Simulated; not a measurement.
# Si2Pt2, r2SCAN: a self-consistent calculation at fixed positions

Program: an electronic-structure code (development build), plane waves with its own PAW datasets. The cell is a crystal's, with a point defect. It was generated, and needn't be a real material.

## Input

Lengths are in Å, energies in eV and positions fractional. Keys for the starting density, mixing and convergence are left out.

```yaml
crystal:
  lattice:
    - [0.064017, 4.149299, 0.015512]
    - [4.182969, 0.064017, -0.037375]
    - [2.16757, 2.088365, -4.785464]
  atoms:
    - { symbol: Si, position: [0.378145, 0.355664, 0.270617] }
    - { symbol: Si, position: [0.62534, 0.623569, 0.743966] }
    - { symbol: Pt, position: [0.760176, 0.259301, 0.51189] }
    - { symbol: Pt, position: [0.232328, 0.767764, 0.507882] }
kpoints:
  mp_grid: { grid: [5, 5, 4], shift: [0.0, 0.5, 0.5] }
magnetization:
  spin_polarized: false
scf:
  occupations: { method: gaussian, width: 0.0273 }
  lower_state_search: "off"
hamiltonian:
  pseudopotentials: { kind: paw }
  xc: r2scan
basis:
  ecutwfc: 500
```

## Result

- Free energy: -26352.9648 eV per cell, -6588.2412 eV per atom (its zero depends on the PAW datasets)
- Energy extrapolated to zero smearing: -26352.9647 eV per cell
- Valence electrons: 44
- k-points at the start of the run: 50
- Spin: not polarised

Electrons near each atom are the smooth valence density's integral over a sphere (radii in Å: Si 1.40, Pt 1.40). The spheres may overlap, only waves up to 11 Å⁻¹ are summed, and the values aren't ionic charges.

| Atom | Electrons |
|---|---|
| Si 1 | 3.85 |
| Si 2 | 3.87 |
| Pt 3 | 17.29 |
| Pt 4 | 17.30 |

Long-wave Fourier components of the smooth valence density, as its integral over the cell times exp(-iG·r), in electrons:

| h k l | d, Å | Re | Im |
|---|---|---|---|
| 0 0 1 | 4.774 | -29.4 | 1.83 |
| 0 1 1 | 3.856 | -2.80 | 0.01 |
| 1 0 0 | 3.815 | -0.19 | 0.08 |
| 0 1 0 | 3.804 | -1.58 | -0.20 |
| 1 0 1 | 3.793 | -4.78 | 0.22 |
| 1 1 1 | 2.991 | -19.4 | 2.73 |
| 1 -1 0 | 2.900 | -18.9 | -2.47 |
| 0 1 2 | 2.555 | 0.98 | -0.02 |
| 1 1 2 | 2.543 | 17.7 | -3.37 |
| 1 0 -1 | 2.535 | -0.45 | -0.08 |
| 1 1 0 | 2.526 | 17.9 | -1.14 |
| 1 0 2 | 2.515 | 2.91 | -0.30 |
| 0 1 -1 | 2.510 | 0.18 | 0.13 |
| 1 -1 -1 | 2.499 | 17.4 | 3.05 |

This state isn't known to be the ground state.
